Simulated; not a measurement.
# Pb2F2Cl2, PBE: a self-consistent calculation at fixed positions

Program: an electronic-structure code (development build), plane waves with its own PAW datasets. The cell is strained, with displaced atoms. It was generated, and needn't be a real material.

## Input

Lengths are in Å, energies in eV and positions fractional. Keys for the starting density, mixing and convergence are left out.

```yaml
crystal:
  lattice:
    - [4.172616, -0.004557, 0.022522]
    - [-0.004557, 4.166498, 0.025382]
    - [0.039702, 0.044745, 7.217836]
  atoms:
    - { symbol: Pb, position: [0.978621, 0.455317, 0.17893] }
    - { symbol: Pb, position: [0.509536, 0.979604, 0.790957] }
    - { symbol: F, position: [0.996125, 0.498378, 0.645475] }
    - { symbol: F, position: [0.471639, 0.014718, 0.354996] }
    - { symbol: Cl, position: [0.990653, 0.982017, 0.004573] }
    - { symbol: Cl, position: [0.573618, 0.488969, 0.012854] }
kpoints:
  mp_grid: { grid: [4, 4, 3], shift: [0.0, 0.5, 0.5] }
magnetization:
  spin_polarized: false
scf:
  occupations: { method: fermi_dirac }
  lower_state_search: "off"
hamiltonian:
  pseudopotentials: { kind: paw }
  xc: pbe
basis:
  ecutwfc: 420
```

## Result

- Free energy: -27585.3270 eV per cell, -4597.5545 eV per atom (its zero depends on the PAW datasets)
- Energy extrapolated to zero smearing: -27585.3270 eV per cell
- Valence electrons: 56
- k-points at the start of the run: 24
- Spin: not polarised

Electrons near each atom are the smooth valence density's integral over a sphere (radii in Å: Pb 1.40, F 0.96, Cl 1.28). The spheres may overlap, only waves up to 11 Å⁻¹ are summed, and the values aren't ionic charges.

| Atom | Electrons |
|---|---|
| Pb 1 | 12.40 |
| Pb 2 | 11.88 |
| F 3 | 6.59 |
| F 4 | 6.60 |
| Cl 5 | 6.57 |
| Cl 6 | 6.73 |

Long-wave Fourier components of the smooth valence density, as its integral over the cell times exp(-iG·r), in electrons:

| h k l | d, Å | Re | Im |
|---|---|---|---|
| 0 0 1 | 7.217 | 12.1 | 0.03 |
| 1 0 0 | 4.172 | 0.58 | 3.30 |
| 0 1 0 | 4.166 | 0.20 | -1.88 |
| 1 0 1 | 3.629 | 1.62 | -3.16 |
| 0 1 1 | 3.628 | -5.09 | 6.49 |
| 0 0 2 | 3.609 | -7.44 | -3.35 |
| 1 0 -1 | 3.595 | 2.25 | 9.95 |
| 0 1 -1 | 3.589 | 2.23 | -6.80 |
| 1 -1 0 | 2.951 | -18.8 | -1.04 |
| 1 1 0 | 2.945 | -18.4 | -4.81 |
| 0 1 2 | 2.744 | -3.16 | 19.6 |
| 1 0 2 | 2.744 | 3.69 | -17.5 |
| 1 1 1 | 2.742 | 5.63 | -2.85 |
| 1 -1 -1 | 2.733 | 8.84 | 0.74 |

This state isn't known to be the ground state.
